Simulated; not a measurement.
# Na2Li2As2S8, r2SCAN: a self-consistent calculation at fixed positions

Program: an electronic-structure code (development build), plane waves with its own PAW datasets. The cell is a known structure type with other elements put in, then strained and with its atoms displaced. It was generated, and needn't be a real material.

## Input

Lengths are in Å, energies in eV and positions fractional. Keys for the starting density, mixing and convergence are left out.

```yaml
crystal:
  lattice:
    - [-9.938271, -0.04053, -0.1683]
    - [0.036734, -4.789887, 3.318713]
    - [0.077116, 4.705605, 3.194577]
  atoms:
    - { symbol: Na, position: [0.743868, 0.789978, 0.41771] }
    - { symbol: Na, position: [0.250621, 0.414457, 0.780612] }
    - { symbol: Li, position: [0.506161, 0.048507, 0.040457] }
    - { symbol: Li, position: [0.996817, 0.03446, 0.026747] }
    - { symbol: As, position: [0.253272, 0.787744, 0.348109] }
    - { symbol: As, position: [0.740605, 0.347641, 0.783388] }
    - { symbol: S, position: [0.430132, 0.575364, 0.167891] }
    - { symbol: S, position: [0.572652, 0.179633, 0.620217] }
    - { symbol: S, position: [0.069256, 0.60079, 0.179662] }
    - { symbol: S, position: [0.932714, 0.170988, 0.595503] }
    - { symbol: S, position: [0.250662, 0.864841, 0.733064] }
    - { symbol: S, position: [0.751329, 0.733069, 0.863666] }
    - { symbol: S, position: [0.745801, 0.307462, 0.122202] }
    - { symbol: S, position: [0.253601, 0.122867, 0.299154] }
kpoints:
  mp_grid: { grid: [2, 4, 4], shift: [0.5, 0.5, 0.0] }
magnetization:
  spin_polarized: false
scf:
  occupations: { method: fermi_dirac, width: 0.0431 }
  lower_state_search: "off"
hamiltonian:
  pseudopotentials: { kind: paw }
  xc: r2scan
total_charge: 2
basis:
  ecutwfc: 500
```

## Result

- Free energy: -20375.6193 eV per cell, -1455.4014 eV per atom (its zero depends on the PAW datasets)
- Energy extrapolated to zero smearing: -20375.5609 eV per cell
- Valence electrons: 100
- k-points at the start of the run: 16
- Spin: not polarised

Electrons near each atom are the smooth valence density's integral over a sphere (radii in Å: Na 1.40, Li 1.40, As 1.40, S 1.32). The spheres may overlap, only waves up to 11 Å⁻¹ are summed, and the values aren't ionic charges.

| Atom | Electrons |
|---|---|
| Na 1 | 8.30 |
| Na 2 | 8.31 |
| Li 3 | 2.28 |
| Li 4 | 2.26 |
| As 5 | 14.86 |
| As 6 | 15.07 |
| S 7 | 5.13 |
| S 8 | 5.47 |
| S 9 | 5.17 |
| S 10 | 5.06 |
| S 11 | 5.32 |
| S 12 | 5.27 |
| S 13 | 5.39 |
| S 14 | 5.31 |

Long-wave Fourier components of the smooth valence density, as its integral over the cell times exp(-iG·r), in electrons:

| h k l | d, Å | Re | Im |
|---|---|---|---|
| 1 0 0 | 9.934 | -1.66 | 0.17 |
| 0 1 0 | 5.435 | -4.18 | 1.60 |
| 0 0 1 | 5.304 | -4.07 | 3.14 |
| 2 0 0 | 4.967 | -42.2 | -1.68 |
| 1 -1 0 | 4.816 | -15.0 | -5.56 |
| 0 1 -1 | 4.746 | -34.5 | -0.75 |
| 1 0 -1 | 4.745 | 15.8 | 5.40 |
| 1 1 0 | 4.721 | 16.6 | -3.39 |
| 1 0 1 | 4.615 | -16.5 | 4.12 |
| 1 1 -1 | 4.298 | 1.21 | 0.34 |
| 1 -1 1 | 4.268 | 0.74 | -1.02 |
| 2 -1 0 | 3.711 | 7.94 | 8.63 |
| 2 0 -1 | 3.687 | 6.40 | 7.41 |
| 2 1 0 | 3.624 | 5.94 | -7.34 |

This state isn't known to be the ground state.
